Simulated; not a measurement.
# Sm2N4Al2, PBE: a self-consistent calculation at fixed positions

Program: an electronic-structure code (development build), plane waves with its own PAW datasets. The cell is a known structure type with other elements put in, then strained and with its atoms displaced. It was generated, and needn't be a real material.

## Input

Lengths are in Å, energies in eV and positions fractional. Keys for the starting density, mixing and convergence are left out.

```yaml
crystal:
  lattice:
    - [1.904381, 3.311422, 0.000258]
    - [-1.894276, 3.305588, -0.027435]
    - [0.075483, -0.042768, 10.496203]
  atoms:
    - { symbol: Sm, position: [0.000787, 0.024093, 0.163205] }
    - { symbol: Sm, position: [0.072111, 0.925225, 0.799065] }
    - { symbol: "N", position: [0.332215, 0.355451, 0.977158] }
    - { symbol: "N", position: [0.722043, 0.705152, 0.015772] }
    - { symbol: "N", position: [0.312547, 0.330721, 0.384869] }
    - { symbol: "N", position: [0.663557, 0.631649, 0.650484] }
    - { symbol: Al, position: [0.301989, 0.360018, 0.57791] }
    - { symbol: Al, position: [0.665098, 0.677102, 0.427889] }
kpoints:
  mp_grid: { grid: [6, 6, 2], shift: [0.5, 0.5, 0.5] }
magnetization:
  spin_polarized: false
scf:
  occupations: { method: fermi_dirac }
  lower_state_search: "off"
hamiltonian:
  pseudopotentials: { kind: paw }
  xc: pbe
basis:
  ecutwfc: 420
```

## Result

- Free energy: -19090.6307 eV per cell, -2386.3288 eV per atom (its zero depends on the PAW datasets)
- Energy extrapolated to zero smearing: -19089.8676 eV per cell
- Valence electrons: 58
- k-points at the start of the run: 36
- Spin: not polarised

Electrons near each atom are the smooth valence density's integral over a sphere (radii in Å: Sm 1.40, N 1.02, Al 1.40). The spheres may overlap, only waves up to 11 Å⁻¹ are summed, and the values aren't ionic charges.

| Atom | Electrons |
|---|---|
| Sm 1 | 13.63 |
| Sm 2 | 13.66 |
| N 3 | 4.39 |
| N 4 | 4.42 |
| N 5 | 4.68 |
| N 6 | 4.65 |
| Al 7 | 2.29 |
| Al 8 | 2.09 |

Long-wave Fourier components of the smooth valence density, as its integral over the cell times exp(-iG·r), in electrons:

| h k l | d, Å | Re | Im |
|---|---|---|---|
| 0 0 1 | 10.495 | 10.9 | 2.51 |
| 0 0 2 | 5.248 | -6.35 | -3.41 |
| 0 0 3 | 3.498 | -5.23 | -8.22 |
| 1 1 0 | 3.308 | 10.2 | -0.19 |
| 1 0 0 | 3.299 | 11.6 | -4.11 |
| 0 1 0 | 3.290 | 9.50 | 3.09 |
| 1 1 -1 | 3.163 | 3.66 | -0.93 |
| 1 0 1 | 3.155 | 7.82 | -0.77 |
| 0 1 -1 | 3.154 | 15.3 | 2.97 |
| 1 1 1 | 3.148 | 7.87 | 2.63 |
| 1 0 -1 | 3.139 | 6.81 | 0.68 |
| 0 1 1 | 3.124 | -0.84 | 0.86 |
| 1 1 -2 | 2.809 | -7.11 | 6.56 |
| 0 1 -2 | 2.808 | -14.8 | -0.15 |

This state isn't known to be the ground state.
